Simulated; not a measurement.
# CuEr, PBE: a self-consistent calculation at fixed positions

Program: an electronic-structure code (development build), plane waves with its own PAW datasets. The cell is a known structure type with other elements put in, then strained and with its atoms displaced. It was generated, and needn't be a real material.

## Input

Lengths are in Å, energies in eV and positions fractional. Keys for the starting density, mixing and convergence are left out.

```yaml
crystal:
  lattice:
    - [3.352307, -0.04252, -0.116996]
    - [-0.04252, 3.460502, -0.127314]
    - [-0.116996, -0.127314, 3.195495]
  atoms:
    - { symbol: Cu, position: [0.013462, 0.975896, 0.046747] }
    - { symbol: Er, position: [0.496743, 0.478915, 0.475981] }
kpoints:
  mp_grid: { grid: [5, 5, 6], shift: [0.5, 0.5, 0.0] }
magnetization:
  spin_polarized: false
scf:
  occupations: { method: fermi_dirac }
  lower_state_search: "off"
hamiltonian:
  pseudopotentials: { kind: paw }
  xc: pbe
basis:
  ecutwfc: 420
```

## Result

- Free energy: -18711.3737 eV per cell, -9355.6869 eV per atom (its zero depends on the PAW datasets)
- Energy extrapolated to zero smearing: -18711.1193 eV per cell
- Valence electrons: 41
- k-points at the start of the run: 76
- Spin: not polarised

Electrons near each atom are the smooth valence density's integral over a sphere (radii in Å: Cu 1.40, Er 1.40). The spheres may overlap, only waves up to 11 Å⁻¹ are summed, and the values aren't ionic charges.

| Atom | Electrons |
|---|---|
| Cu 1 | 18.62 |
| Er 2 | 20.18 |

Long-wave Fourier components of the smooth valence density, as the integral over the cell of the density times exp(-iG·r), in electrons:

| h k l | d, Å | Re | Im |
|---|---|---|---|
| 0 1 0 | 3.452 | -0.39 | 0.24 |
| 1 0 0 | 3.345 | -0.32 | -1.62 |
| 0 0 1 | 3.182 | -0.60 | -6.62 |
| 1 -1 0 | 2.438 | 25.0 | -4.44 |
| 0 1 -1 | 2.436 | 24.2 | 5.38 |
| 1 0 -1 | 2.394 | 24.8 | 1.08 |
| 1 1 0 | 2.368 | 24.8 | 2.70 |
| 0 1 1 | 2.254 | 23.4 | 1.49 |
| 1 0 1 | 2.226 | 22.7 | -2.58 |
| 1 1 -1 | 2.003 | 0.23 | 3.96 |
| 1 -1 1 | 1.937 | -0.45 | -5.95 |
| 1 -1 -1 | 1.933 | 1.39 | 3.22 |
| 1 1 1 | 1.811 | 1.42 | -5.06 |
| 0 2 0 | 1.726 | 17.6 | 5.18 |

This state isn't known to be the ground state. Spin polarisation was switched off, and a magnetic state may lie much lower.
